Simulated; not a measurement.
# LaO5N3, a composed functional: a self-consistent calculation at fixed positions

Program: an electronic-structure code (development build), plane waves with its own PAW datasets. The cell is a crystal's, with a point defect. It was generated, and needn't be a real material.

## Input

Lengths are in Å, energies in eV and positions fractional. Keys for the starting density, mixing and convergence are left out.

```yaml
crystal:
  lattice:
    - [5.345839, 3.088245, 1.383834]
    - [-5.349467, 3.100045, 1.371442]
    - [0.008405, -6.18643, 1.373462]
  atoms:
    - { symbol: La, position: [0.285598, 0.266424, 0.294011] }
    - { symbol: O, position: [0.596298, 0.16471, 0.149213] }
    - { symbol: O, position: [0.134507, 0.555656, 0.127307] }
    - { symbol: O, position: [0.194074, 0.16996, 0.576369] }
    - { symbol: O, position: [0.633344, 0.871741, 0.87899] }
    - { symbol: O, position: [0.851568, 0.58629, 0.833593] }
    - { symbol: "N", position: [0.426725, 0.890317, 0.879743] }
    - { symbol: "N", position: [0.879626, 0.412323, 0.876506] }
    - { symbol: "N", position: [0.859823, 0.86588, 0.420186] }
kpoints:
  mp_grid: { grid: [5, 5, 5], shift: [0.5, 0.0, 0.0] }
magnetization:
  spin_polarized: false
scf:
  occupations: { method: fermi_dirac, width: 0.0327 }
  lower_state_search: "off"
hamiltonian:
  pseudopotentials: { kind: paw }
  xc: { exchange: r2scan, correlation: pbesol }
basis:
  ecutwfc: 500
```

## Result

- Free energy: -10272.7125 eV per cell, -1141.4125 eV per atom (its zero depends on the PAW datasets)
- Energy extrapolated to zero smearing: -10272.6947 eV per cell
- Valence electrons: 56
- k-points at the start of the run: 63
- Spin: not polarised

Electrons near each atom are the smooth valence density's integral over a sphere (radii in Å: La 1.40, O 0.95, N 1.02). The spheres may overlap, only waves up to 11 Å⁻¹ are summed, and the values aren't ionic charges.

| Atom | Electrons |
|---|---|
| La 1 | 8.06 |
| O 2 | 6.16 |
| O 3 | 6.27 |
| O 4 | 5.59 |
| O 5 | 5.87 |
| O 6 | 5.98 |
| N 7 | 5.98 |
| N 8 | 6.38 |
| N 9 | 4.49 |

Long-wave Fourier components of the smooth valence density, as its integral over the cell times exp(-iG·r), in electrons:

| h k l | d, Å | Re | Im |
|---|---|---|---|
| 0 1 -1 | 5.361 | 4.81 | 6.39 |
| 1 0 -1 | 5.350 | 5.35 | 6.53 |
| 1 -1 0 | 5.348 | -0.97 | -1.11 |
| 1 0 0 | 3.774 | 1.04 | 0.72 |
| 0 0 1 | 3.771 | 8.25 | 0.71 |
| 0 1 0 | 3.770 | 1.10 | -2.85 |
| 1 1 -2 | 3.094 | -6.53 | 6.80 |
| 1 -2 1 | 3.092 | -8.67 | -1.59 |
| 1 -1 1 | 3.086 | -16.3 | 0.03 |
| 2 -1 -1 | 3.086 | -8.15 | 1.31 |
| 1 1 -1 | 3.086 | -19.7 | 4.47 |
| 1 -1 -1 | 3.078 | -17.7 | 4.12 |
| 0 2 -2 | 2.680 | 18.7 | 0.72 |
| 2 0 -2 | 2.675 | 18.0 | -1.69 |

This state isn't known to be the ground state.
